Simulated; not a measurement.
# Se2AgNi2, r2SCAN +U: a self-consistent calculation at fixed positions

Program: an electronic-structure code (development build), plane waves with its own PAW datasets. The cell is a known structure type with other elements put in, at an estimated volume. It was generated, and needn't be a real material.

## Input

Lengths are in Å, energies in eV and positions fractional. Keys for the starting density, mixing and convergence are left out.

```yaml
crystal:
  lattice:
    - [0.0, 3.640137, 0.0]
    - [3.640137, 0.0, 0.0]
    - [1.820069, 1.820069, -6.267209]
  atoms:
    - { symbol: Se, position: [0.36, 0.36, 0.28] }
    - { symbol: Se, position: [0.64, 0.64, 0.72] }
    - { symbol: Ag, position: [0.0, 0.0, 0.0] }
    - { symbol: Ni, position: [0.75, 0.25, 0.5], spin: 3.0 }
    - { symbol: Ni, position: [0.25, 0.75, 0.5], spin: -2.33 }
kpoints:
  mp_grid: { grid: [5, 5, 3], shift: [0.0, 0.0, 0.5] }
magnetization:
  spin_polarized: true
scf:
  occupations: { method: fermi_dirac }
hamiltonian:
  pseudopotentials: { kind: paw }
  xc: r2scan
  hubbard:
    projectors: all-electron-ortho-atomic
    sites: [{ species: Ni, l: d, u_eff: 1.28 }]
    double_counting: amf
basis:
  ecutwfc: 500
```

## Result

- Free energy: -30250.9721 eV per cell, -6050.1944 eV per atom (its zero depends on the PAW datasets)
- Valence electrons: 87
- Spin: collinear
- Total spin moment of the cell: about -1.5 μB

Electrons near each atom are the smooth valence density's integral over a sphere (radii in Å: Se 1.40, Ag 1.40, Ni 1.38). The spheres may overlap, only waves up to 11 Å⁻¹ are summed, and the values aren't ionic charges. The spin moments are the program's own, from other spheres that don't overlap.

| Atom | Electrons | Spin moment, μB |
|---|---|---|
| Se 1 | 15.39 | -0.07 |
| Se 2 | 15.39 | -0.07 |
| Ag 3 | 17.80 | -0.02 |
| Ni 4 | 18.21 | -0.64 |
| Ni 5 | 18.21 | -0.64 |

Long-wave Fourier components of the smooth valence density, as its integral over the cell times exp(-iG·r), in electrons:

| h k l | d, Å | Re | Im |
|---|---|---|---|
| 0 0 1 | 6.267 | -21.8 | 0.00 |
| 0 1 0 | 3.496 | -1.22 | 0.00 |
| 0 1 1 | 3.496 | -1.22 | 0.00 |
| 1 0 0 | 3.496 | -1.22 | 0.00 |
| 1 0 1 | 3.496 | -1.22 | 0.00 |
| 0 0 2 | 3.134 | 20.0 | 0.00 |
| 0 1 -1 | 2.745 | 29.7 | 0.00 |
| 1 0 -1 | 2.745 | 29.7 | 0.00 |
| 0 1 2 | 2.745 | 29.7 | 0.00 |
| 1 0 2 | 2.745 | 29.7 | 0.00 |
| 1 1 1 | 2.574 | 5.62 | 0.00 |
| 1 -1 0 | 2.574 | 5.62 | 0.00 |
| 1 1 2 | 2.381 | 30.9 | 0.00 |
| 1 1 0 | 2.381 | 30.9 | 0.00 |

This state isn't known to be the ground state.
